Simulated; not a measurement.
# RbF3Co, PBEsol with spin-orbit coupling: a self-consistent calculation at fixed positions

Program: an electronic-structure code (development build), plane waves with its own PAW datasets. The cell is a known structure type with other elements put in, at an estimated volume. It was generated, and needn't be a real material.

## Input

Lengths are in Å, energies in eV and positions fractional. Keys for the starting density, mixing and convergence are left out.

```yaml
crystal:
  lattice:
    - [4.09587, 0.0, 0.0]
    - [0.0, 4.09587, 0.0]
    - [0.0, 0.0, 4.09587]
  atoms:
    - { symbol: Rb, position: [0.0, 0.0, 0.0] }
    - { symbol: F, position: [0.5, 0.5, 0.0] }
    - { symbol: F, position: [0.0, 0.5, 0.5] }
    - { symbol: F, position: [0.5, 0.0, 0.5] }
    - { symbol: Co, position: [0.5, 0.5, 0.5], spin: 3, spin_axis: [0.0, 0.0, 1.0] }
kpoints:
  mp_grid: { grid: [5, 5, 5], shift: [0.0, 0.0, 0.0] }
magnetization:
  noncollinear: true
  spin_orbit: true
scf:
  occupations: { method: fermi_dirac }
hamiltonian:
  pseudopotentials: { kind: paw_fr }
  xc: pbesol
basis:
  ecutwfc: 420
```

## Result

- Free energy: -10714.3411 eV per cell, -2142.8682 eV per atom (its zero depends on the PAW datasets)
- Energy extrapolated to zero smearing: -10714.2751 eV per cell
- Valence electrons: 47
- k-points at the start of the run: 18
- Spin: spinor wavefunctions
- Total spin moment of the cell: about (0.0, 0.0, 3.0) μB

Electrons near each atom are the smooth valence density's integral over a sphere (radii in Å: Rb 1.40, F 0.96, Co 1.39). The spheres may overlap, only waves up to 11 Å⁻¹ are summed, and the values aren't ionic charges. The spin moments are the program's own, under a smooth weight round each atom that overlaps its neighbours', so an atom can show some of a neighbour's spin and they needn't add up to the total.

| Atom | Electrons | Spin moment (x, y, z), μB |
|---|---|---|
| Rb 1 | 7.47 | 0.00, 0.00, 0.00 |
| F 2 | 6.69 | 0.00, 0.00, 0.24 |
| F 3 | 6.69 | 0.00, 0.00, 0.24 |
| F 4 | 6.69 | 0.00, 0.00, 0.24 |
| Co 5 | 16.45 | 0.00, 0.00, 2.60 |

Long-wave Fourier components of the smooth valence density, as its integral over the cell times exp(-iG·r), in electrons:

| h k l | d, Å | Re | Im |
|---|---|---|---|
| 0 0 1 | 4.096 | -14.5 | 0.00 |
| 0 1 0 | 4.096 | -14.5 | 0.00 |
| 1 0 0 | 4.096 | -14.5 | 0.00 |
| 0 1 1 | 2.896 | 10.8 | 0.00 |
| 0 1 -1 | 2.896 | 10.8 | 0.00 |
| 1 0 1 | 2.896 | 10.8 | 0.00 |
| 1 0 -1 | 2.896 | 10.8 | 0.00 |
| 1 1 0 | 2.896 | 10.8 | 0.00 |
| 1 -1 0 | 2.896 | 10.8 | 0.00 |
| 1 1 1 | 2.365 | 5.95 | 0.00 |
| 1 1 -1 | 2.365 | 5.95 | 0.00 |
| 1 -1 1 | 2.365 | 5.95 | 0.00 |
| 1 -1 -1 | 2.365 | 5.95 | 0.00 |
| 0 0 2 | 2.048 | 24.0 | 0.00 |

This state isn't known to be the ground state.
